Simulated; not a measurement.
# Cl6IrHg, r2SCAN +U: a self-consistent calculation at fixed positions

Program: an electronic-structure code (development build), plane waves with its own PAW datasets. The cell is a crystal's, with a point defect. It was generated, and needn't be a real material.

## Input

Lengths are in Å, energies in eV and positions fractional. Keys for the starting density, mixing and convergence are left out.

```yaml
crystal:
  lattice:
    - [6.561394, -0.029735, -0.002916]
    - [-3.306448, 5.718083, 0.010187]
    - [0.014464, -3.792793, 6.070647]
  atoms:
    - { symbol: Cl, position: [0.237746, 0.859163, 0.792772] }
    - { symbol: Cl, position: [0.930283, 0.169211, 0.78685] }
    - { symbol: Cl, position: [0.616287, 0.548791, 0.782845] }
    - { symbol: Cl, position: [0.764429, 0.144624, 0.211469] }
    - { symbol: Ir, position: [0.064215, 0.833288, 0.216712] }
    - { symbol: Cl, position: [0.383938, 0.450938, 0.213996] }
    - { symbol: Cl, position: [0.998108, 0.000389, 0.006543] }
    - { symbol: Hg, position: [0.499932, 0.000199, 0.503667] }
kpoints:
  mp_grid: { grid: [4, 4, 3], shift: [0.5, 0.0, 0.0] }
magnetization:
  spin_polarized: false
scf:
  occupations: { method: fermi_dirac }
  lower_state_search: "off"
hamiltonian:
  pseudopotentials: { kind: paw }
  xc: r2scan
  hubbard:
    projectors: all-electron-ortho-atomic
    sites: [{ species: Ir, l: d, u_eff: 3.46 }]
total_charge: -2
basis:
  ecutwfc: 500
```

## Result

- Free energy: -32263.2351 eV per cell, -4032.9044 eV per atom (its zero depends on the PAW datasets)
- Energy extrapolated to zero smearing: -32263.1565 eV per cell
- Valence electrons: 81
- k-points at the start of the run: 24
- Spin: not polarised

Electrons near each atom are the smooth valence density's integral over a sphere (radii in Å: Cl 1.28, Ir 1.40, Hg 1.40). The spheres may overlap, only waves up to 11 Å⁻¹ are summed, and the values aren't ionic charges.

| Atom | Electrons |
|---|---|
| Cl 1 | 6.20 |
| Cl 2 | 6.25 |
| Cl 3 | 6.19 |
| Cl 4 | 6.19 |
| Ir 5 | 15.65 |
| Cl 6 | 6.20 |
| Cl 7 | 6.31 |
| Hg 8 | 18.47 |

Eigenvalues of the Hubbard occupation matrices (for one spin):

- Ir 5 5d: 0.20 0.95 0.98 0.99 0.99

Long-wave Fourier components of the smooth valence density, as its integral over the cell times exp(-iG·r), in electrons:

| h k l | d, Å | Re | Im |
|---|---|---|---|
| 0 0 1 | 6.076 | -1.78 | -8.40 |
| 1 -1 0 | 5.452 | -7.26 | -8.42 |
| 0 1 -1 | 5.438 | -14.9 | 5.59 |
| 1 0 0 | 5.411 | -0.84 | -3.20 |
| 0 1 0 | 4.841 | 27.4 | 6.89 |
| 1 -1 1 | 4.834 | 14.9 | -3.29 |
| 1 0 -1 | 4.810 | 27.7 | 7.32 |
| 1 -1 -1 | 3.566 | 24.8 | 0.20 |
| 0 1 -2 | 3.555 | 12.2 | -3.55 |
| 1 0 1 | 3.552 | 16.4 | -7.58 |
| 1 -2 1 | 3.303 | 0.41 | 4.01 |
| 2 -1 0 | 3.281 | 3.61 | -6.46 |
| 1 1 -1 | 3.277 | 2.82 | 6.87 |
| 0 1 1 | 3.076 | -4.12 | -2.00 |

This state isn't known to be the ground state.
